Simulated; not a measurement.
# Te6Cr2Ge2, r2SCAN: a self-consistent calculation at fixed positions

Program: an electronic-structure code (development build), plane waves with its own PAW datasets. The cell matches entry 1543733 of the Crystallography Open Database, at 0.972 times its volume per atom.

## Input

Lengths are in Å, energies in eV and positions fractional. Keys for the starting density, mixing and convergence are left out.

```yaml
crystal:
  lattice:
    - [6.743857, 0.0, 0.0]
    - [-3.371929, 5.840355, 0.0]
    - [-3.371929, 1.946785, 6.749434]
  atoms:
    - { symbol: Te, position: [0.9112, 0.7188, 0.7446] }
    - { symbol: Te, position: [0.2812, 0.4478, 0.7446] }
    - { symbol: Te, position: [0.5522, 0.0888, 0.7446] }
    - { symbol: Te, position: [0.0888, 0.2812, 0.2554] }
    - { symbol: Te, position: [0.7188, 0.5522, 0.2554] }
    - { symbol: Te, position: [0.4478, 0.9112, 0.2554] }
    - { symbol: Cr, position: [0.3302, 0.6698, 0.9906] }
    - { symbol: Cr, position: [0.6698, 0.3302, 0.0094] }
    - { symbol: Ge, position: [0.059, 0.941, 0.177] }
    - { symbol: Ge, position: [0.941, 0.059, 0.823] }
kpoints:
  mp_grid: { grid: [3, 3, 3], shift: [0.0, 0.0, 0.5] }
magnetization:
  spin_polarized: false
scf:
  occupations: { method: fermi_dirac, width: 0.0331 }
  lower_state_search: "off"
hamiltonian:
  pseudopotentials: { kind: paw }
  xc: r2scan
basis:
  ecutwfc: 500
```

## Result

- Free energy: -57338.4010 eV per cell, -5733.8401 eV per atom (its zero depends on the PAW datasets)
- Energy extrapolated to zero smearing: -57338.3851 eV per cell
- Valence electrons: 152
- k-points at the start of the run: 6
- Spin: not polarised

Electrons near each atom are the smooth valence density's integral over a sphere (radii in Å: Te 1.40, Cr 1.40, Ge 1.40). The spheres may overlap, only waves up to 11 Å⁻¹ are summed, and the values aren't ionic charges.

| Atom | Electrons |
|---|---|
| Te 1 | 14.18 |
| Te 2 | 14.18 |
| Te 3 | 14.18 |
| Te 4 | 14.18 |
| Te 5 | 14.18 |
| Te 6 | 14.18 |
| Cr 7 | 13.13 |
| Cr 8 | 13.13 |
| Ge 9 | 13.24 |
| Ge 10 | 13.24 |

Long-wave Fourier components of the smooth valence density, as its integral over the cell times exp(-iG·r), in electrons:

| h k l | d, Å | Re | Im |
|---|---|---|---|
| 0 0 1 | 6.749 | 33.9 | 0.00 |
| 0 1 0 | 5.612 | 3.21 | 0.00 |
| 1 0 0 | 5.612 | 3.21 | 0.00 |
| 1 -1 -1 | 5.612 | 3.21 | 0.00 |
| 1 0 -1 | 5.059 | 1.88 | 0.00 |
| 1 -1 0 | 5.059 | 1.88 | 0.00 |
| 0 1 1 | 5.059 | 1.88 | 0.00 |
| 0 1 -1 | 3.825 | -4.09 | 0.00 |
| 1 0 1 | 3.825 | -4.09 | 0.00 |
| 1 -1 -2 | 3.825 | -4.09 | 0.00 |
| 0 0 2 | 3.375 | -53.9 | 0.00 |
| 2 -1 -1 | 3.372 | 10.7 | 0.00 |
| 1 1 0 | 3.372 | 10.7 | 0.00 |
| 1 -2 -1 | 3.372 | 10.7 | 0.00 |

This state isn't known to be the ground state.
